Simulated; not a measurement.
# Ga2Si6, PBEsol: a self-consistent calculation at fixed positions

Program: an electronic-structure code (development build), plane waves with its own PAW datasets. The cell is a known structure type with other elements put in, at an estimated volume. It was generated, and needn't be a real material.

## Input

Lengths are in Å, energies in eV and positions fractional. Keys for the starting density, mixing and convergence are left out.

```yaml
crystal:
  lattice:
    - [4.904008, 0.0, 0.0]
    - [0.0, 4.904008, 0.0]
    - [0.0, 0.0, 4.904008]
  atoms:
    - { symbol: Ga, position: [0.0, 0.0, 0.0] }
    - { symbol: Ga, position: [0.5, 0.5, 0.5] }
    - { symbol: Si, position: [0.25, 0.0, 0.5] }
    - { symbol: Si, position: [0.5, 0.75, 0.0] }
    - { symbol: Si, position: [0.75, 0.0, 0.5] }
    - { symbol: Si, position: [0.5, 0.25, 0.0] }
    - { symbol: Si, position: [0.0, 0.5, 0.75] }
    - { symbol: Si, position: [0.0, 0.5, 0.25] }
kpoints:
  mp_grid: { grid: [4, 4, 4], shift: [0.5, 0.5, 0.5] }
magnetization:
  spin_polarized: false
scf:
  occupations: { method: fermi_dirac }
  lower_state_search: "off"
hamiltonian:
  pseudopotentials: { kind: paw }
  xc: pbesol
basis:
  ecutwfc: 420
```

## Result

- Free energy: -11211.9667 eV per cell, -1401.4958 eV per atom (its zero depends on the PAW datasets)
- Energy extrapolated to zero smearing: -11211.9057 eV per cell
- Valence electrons: 50
- k-points at the start of the run: 4
- Spin: not polarised

Electrons near each atom are the smooth valence density's integral over a sphere (radii in Å: Ga 1.40, Si 1.40). The spheres may overlap, only waves up to 11 Å⁻¹ are summed, and the values aren't ionic charges.

| Atom | Electrons |
|---|---|
| Ga 1 | 12.22 |
| Ga 2 | 12.22 |
| Si 3 | 3.39 |
| Si 4 | 3.39 |
| Si 5 | 3.39 |
| Si 6 | 3.39 |
| Si 7 | 3.39 |
| Si 8 | 3.39 |

Long-wave Fourier components of the smooth valence density, as its integral over the cell times exp(-iG·r), in electrons:

| h k l | d, Å | Re | Im |
|---|---|---|---|
| 0 1 1 | 3.468 | 16.5 | 0.00 |
| 0 1 -1 | 3.468 | 16.5 | 0.00 |
| 1 0 1 | 3.468 | 16.5 | 0.00 |
| 1 0 -1 | 3.468 | 16.5 | 0.00 |
| 1 1 0 | 3.468 | 16.5 | 0.00 |
| 1 -1 0 | 3.468 | 16.5 | 0.00 |
| 0 0 2 | 2.452 | 17.1 | 0.00 |
| 0 2 0 | 2.452 | 17.1 | 0.00 |
| 2 0 0 | 2.452 | 17.1 | 0.00 |
| 0 1 2 | 2.193 | 0.69 | 0.00 |
| 0 1 -2 | 2.193 | 0.69 | 0.00 |
| 0 2 1 | 2.193 | -0.69 | 0.00 |
| 0 2 -1 | 2.193 | -0.69 | 0.00 |
| 1 0 2 | 2.193 | -0.69 | 0.00 |

This state isn't known to be the ground state.
